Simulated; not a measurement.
# BeTa, r2SCAN: a self-consistent calculation at fixed positions

Program: an electronic-structure code (development build), plane waves with its own PAW datasets. The cell is a known structure type with other elements put in, then strained and with its atoms displaced. It was generated, and needn't be a real material.

## Input

Lengths are in Å, energies in eV and positions fractional. Keys for the starting density, mixing and convergence are left out.

```yaml
crystal:
  lattice:
    - [2.954463, 0.111912, 0.021578]
    - [0.111912, 2.870094, -0.053246]
    - [0.021578, -0.053246, 2.939659]
  atoms:
    - { symbol: Be, position: [0.954206, 0.089481, 0.037205] }
    - { symbol: Ta, position: [0.514603, 0.54478, 0.519952] }
kpoints:
  mp_grid: { grid: [6, 6, 6], shift: [0.0, 0.5, 0.5] }
magnetization:
  spin_polarized: false
scf:
  occupations: { method: fermi_dirac }
  lower_state_search: "off"
hamiltonian:
  pseudopotentials: { kind: paw }
  xc: r2scan
basis:
  ecutwfc: 500
```

## Result

- Free energy: -10037.1241 eV per cell, -5018.5621 eV per atom (its zero depends on the PAW datasets)
- Energy extrapolated to zero smearing: -10037.1054 eV per cell
- Valence electrons: 15
- k-points at the start of the run: 108
- Spin: not polarised

Electrons near each atom are the smooth valence density's integral over a sphere (radii in Å: Be 1.31, Ta 1.40). The spheres may overlap, only waves up to 11 Å⁻¹ are summed, and the values aren't ionic charges.

| Atom | Electrons |
|---|---|
| Be 1 | 2.55 |
| Ta 2 | 11.48 |

Long-wave Fourier components of the smooth valence density, as its integral over the cell times exp(-iG·r), in electrons:

| h k l | d, Å | Re | Im |
|---|---|---|---|
| 1 0 0 | 2.948 | -5.82 | 0.82 |
| 0 0 1 | 2.938 | -5.79 | 0.65 |
| 0 1 0 | 2.862 | -5.51 | 1.39 |
| 1 1 0 | 2.138 | 3.78 | -1.46 |
| 1 0 1 | 2.099 | 3.79 | -0.79 |
| 0 1 -1 | 2.090 | 3.80 | -0.63 |
| 1 0 -1 | 2.064 | 3.68 | 0.20 |
| 0 1 1 | 2.013 | 3.19 | -1.44 |
| 1 -1 0 | 1.978 | 3.24 | 0.69 |
| 1 1 -1 | 1.742 | -2.46 | 0.60 |
| 1 1 1 | 1.716 | -2.16 | 1.17 |
| 1 -1 1 | 1.670 | -2.31 | -0.21 |
| 1 -1 -1 | 1.613 | -2.00 | -0.76 |
| 2 0 0 | 1.474 | 1.54 | -0.32 |

This state isn't known to be the ground state.
